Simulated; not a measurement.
# Ca5N2P2, r2SCAN: a self-consistent calculation at fixed positions

Program: an electronic-structure code (development build), plane waves with its own PAW datasets. The cell is a crystal's, with a point defect. It was generated, and needn't be a real material.

## Input

Lengths are in Å, energies in eV and positions fractional. Keys for the starting density, mixing and convergence are left out.

```yaml
crystal:
  lattice:
    - [9.50726, 0.131442, -0.096319]
    - [0.065721, 4.675318, 0.008431]
    - [-0.048159, 0.008431, 4.849414]
  atoms:
    - { symbol: Ca, position: [0.009901, 0.50171, 0.492859] }
    - { symbol: Ca, position: [0.260315, 0.958934, 0.506989] }
    - { symbol: Ca, position: [0.745243, 0.979196, 0.507394] }
    - { symbol: Ca, position: [0.269834, 0.461803, 0.988575] }
    - { symbol: Ca, position: [0.734221, 0.468454, 0.992126] }
    - { symbol: "N", position: [0.278703, 0.527469, 0.495697] }
    - { symbol: "N", position: [0.72975, 0.515504, 0.523759] }
    - { symbol: P, position: [0.005955, 0.046611, 0.967596] }
    - { symbol: P, position: [0.490384, 0.993924, 0.983206] }
kpoints:
  mp_grid: { grid: [2, 4, 4], shift: [0.0, 0.0, 0.0] }
magnetization:
  spin_polarized: false
scf:
  occupations: { method: fermi_dirac }
  lower_state_search: "off"
hamiltonian:
  pseudopotentials: { kind: paw }
  xc: r2scan
basis:
  ecutwfc: 500
```

## Result

- Free energy: -11402.1076 eV per cell, -1266.9008 eV per atom (its zero depends on the PAW datasets)
- Energy extrapolated to zero smearing: -11401.9915 eV per cell
- Valence electrons: 70
- k-points at the start of the run: 20
- Spin: not polarised

Electrons near each atom are the smooth valence density's integral over a sphere (radii in Å: Ca 1.40, N 1.02, P 1.39). The spheres may overlap, only waves up to 11 Å⁻¹ are summed, and the values aren't ionic charges.

| Atom | Electrons |
|---|---|
| Ca 1 | 8.41 |
| Ca 2 | 8.72 |
| Ca 3 | 8.56 |
| Ca 4 | 8.47 |
| Ca 5 | 8.48 |
| N 6 | 4.73 |
| N 7 | 4.70 |
| P 8 | 4.27 |
| P 9 | 4.16 |

Long-wave Fourier components of the smooth valence density, as its integral over the cell times exp(-iG·r), in electrons:

| h k l | d, Å | Re | Im |
|---|---|---|---|
| 1 0 0 | 9.503 | 4.67 | -0.96 |
| 0 0 1 | 4.849 | -9.81 | 2.98 |
| 2 0 0 | 4.752 | -23.9 | 0.59 |
| 0 1 0 | 4.674 | -9.80 | 0.04 |
| 1 0 -1 | 4.355 | -6.00 | 0.32 |
| 1 0 1 | 4.284 | -7.18 | 0.00 |
| 1 1 0 | 4.241 | -3.93 | -0.85 |
| 1 -1 0 | 4.149 | -5.66 | 1.07 |
| 2 0 -1 | 3.428 | 6.23 | 1.66 |
| 2 1 0 | 3.380 | 5.22 | -0.68 |
| 0 1 1 | 3.372 | -5.51 | -6.41 |
| 2 0 1 | 3.360 | 6.15 | -0.99 |
| 0 1 -1 | 3.358 | -5.82 | -7.02 |
| 2 -1 0 | 3.287 | 5.37 | 1.86 |

This state isn't known to be the ground state.
